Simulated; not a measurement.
# In2Co3S2, r2SCAN +U: a self-consistent calculation at fixed positions

Program: an electronic-structure code (development build), plane waves with its own PAW datasets. The cell matches entry 7221270 of the Crystallography Open Database, at 1.026 times its volume per atom.

## Input

Lengths are in Å, energies in eV and positions fractional. Keys for the starting density, mixing and convergence are left out.

```yaml
crystal:
  lattice:
    - [5.54026467, 0.0, 0.0]
    - [2.94491023, 4.69276988, 0.0]
    - [2.94491023, 1.6286952, 4.40106659]
  atoms:
    - { symbol: In, position: [0.0, 0.0, 0.0] }
    - { symbol: Co, position: [0.5, 0.0, 0.0] }
    - { symbol: Co, position: [0.0, 0.5, 0.0] }
    - { symbol: Co, position: [0.0, 0.0, 0.5] }
    - { symbol: S, position: [0.279, 0.279, 0.279] }
    - { symbol: S, position: [0.721, 0.721, 0.721] }
    - { symbol: In, position: [0.5, 0.5, 0.5] }
kpoints:
  mp_grid: { grid: [4, 4, 4], shift: [0.5, 0.5, 0.5] }
magnetization:
  spin_polarized: true
scf:
  occupations: { method: fermi_dirac }
hamiltonian:
  pseudopotentials: { kind: paw }
  xc: r2scan
  hubbard: { projectors: atomic, sites: [{ species: Co, l: d, u_eff: 4.9 }] }
total_charge: -1
basis:
  ecutwfc: 500
```

## Result

- Free energy: -28413.1719 eV per cell, -4059.0246 eV per atom (its zero depends on the PAW datasets)
- Energy extrapolated to zero smearing: -28413.1419 eV per cell
- Valence electrons: 90
- k-points at the start of the run: 32 (the crystal's symmetry wasn't imposed)
- Spin: collinear
- Total spin moment of the cell: about 3.7 μB

Electrons near each atom are the smooth valence density's integral over a sphere (radii in Å: In 1.40, Co 1.39, S 1.32). The spheres may overlap, only waves up to 11 Å⁻¹ are summed, and the values aren't ionic charges. The spin moments are the program's own, from other spheres that don't overlap.

| Atom | Electrons | Spin moment, μB |
|---|---|---|
| In 1 | 11.51 | -0.04 |
| Co 2 | 17.14 | 1.44 |
| Co 3 | 17.17 | 1.42 |
| Co 4 | 17.14 | 1.44 |
| S 5 | 5.69 | -0.12 |
| S 6 | 5.69 | -0.12 |
| In 7 | 11.70 | -0.08 |

Long-wave Fourier components of the smooth valence density, as its integral over the cell times exp(-iG·r), in electrons:

| h k l | d, Å | Re | Im |
|---|---|---|---|
| 1 1 1 | 4.594 | -40.1 | 0.00 |
| 0 1 0 | 4.401 | 13.1 | 0.00 |
| 1 0 0 | 4.401 | 13.1 | 0.00 |
| 0 0 1 | 4.401 | 13.1 | 0.00 |
| 0 1 1 | 3.851 | -2.75 | 0.00 |
| 1 0 1 | 3.851 | -2.73 | 0.00 |
| 1 1 0 | 3.851 | -2.75 | 0.00 |
| 1 2 1 | 2.767 | 5.30 | 0.00 |
| 2 1 1 | 2.767 | 5.27 | 0.00 |
| 1 1 2 | 2.767 | 5.27 | 0.00 |
| 1 -1 0 | 2.681 | 5.87 | 0.00 |
| 0 1 -1 | 2.681 | 5.87 | 0.00 |
| 1 0 -1 | 2.681 | 5.83 | 0.00 |
| 1 2 2 | 2.370 | 8.37 | 0.00 |

This state isn't known to be the ground state.
